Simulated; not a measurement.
# CH4, CAM-B3LYP: a self-consistent calculation at fixed positions

Program: an electronic-structure code (development build), plane waves with its own PAW datasets. The system is an isolated atom, molecule or cluster in a periodic box.

## Input

Lengths are in Å, energies in eV and positions fractional. Keys for the starting density, mixing and convergence are left out.

```yaml
crystal:
  lattice:
    - [13.101152, 0.0, 0.0]
    - [0.0, 13.080718, 0.0]
    - [0.0, 0.0, 13.187028]
  atoms:
    - { symbol: C, position: [0.511765247, 0.520868435, 0.487869155] }
    - { symbol: H, position: [0.541891651, 0.535154028, 0.562742997] }
    - { symbol: H, position: [0.519594457, 0.440810693, 0.474515256] }
    - { symbol: H, position: [0.559876865, 0.559189307, 0.437257003] }
    - { symbol: H, position: [0.440123135, 0.550302188, 0.478352686] }
kpoints:
  mp_grid: { grid: [1, 1, 1], shift: [0, 0, 0] }
magnetization:
  spin_polarized: false
scf:
  occupations: { method: fermi_dirac }
hamiltonian:
  pseudopotentials: { kind: paw }
  xc: cam_b3lyp
basis:
  ecutwfc: 420
```

## Result

- Free energy: -316.6666 eV per cell, -63.3333 eV per atom (its zero depends on the PAW datasets)
- Valence electrons: 8
- k-points at the start of the run: 1
- Spin: not polarised

Electrons near each atom are the smooth valence density's integral over a sphere (radii in Å: C 1.06, H 0.66). The spheres may overlap, only waves up to 11 Å⁻¹ are summed, and the values aren't ionic charges.

| Atom | Electrons |
|---|---|
| C 1 | 4.76 |
| H 2 | 0.89 |
| H 3 | 0.90 |
| H 4 | 0.93 |
| H 5 | 0.96 |

Long-wave Fourier components of the smooth valence density, as its integral over the cell times exp(-iG·r), in electrons:

| h k l | d, Å | Re | Im |
|---|---|---|---|
| 0 0 1 | 13.187 | -7.62 | -0.58 |
| 1 0 0 | 13.101 | -7.62 | 0.66 |
| 0 1 0 | 13.081 | -7.56 | 1.02 |
| 1 0 1 | 9.294 | 7.30 | -0.05 |
| 1 0 -1 | 9.294 | 7.23 | -1.14 |
| 0 1 1 | 9.287 | 7.29 | -0.42 |
| 0 1 -1 | 9.287 | 7.14 | -1.49 |
| 1 1 0 | 9.257 | 7.13 | -1.57 |
| 1 -1 0 | 9.257 | 7.28 | 0.33 |
| 1 1 1 | 7.576 | -6.91 | 0.96 |
| 1 1 -1 | 7.576 | -6.72 | 1.95 |
| 1 -1 1 | 7.576 | -6.90 | -0.84 |
| 1 -1 -1 | 7.576 | -6.97 | 0.18 |
| 0 0 2 | 6.593 | 6.60 | 1.07 |

This state isn't known to be the ground state.
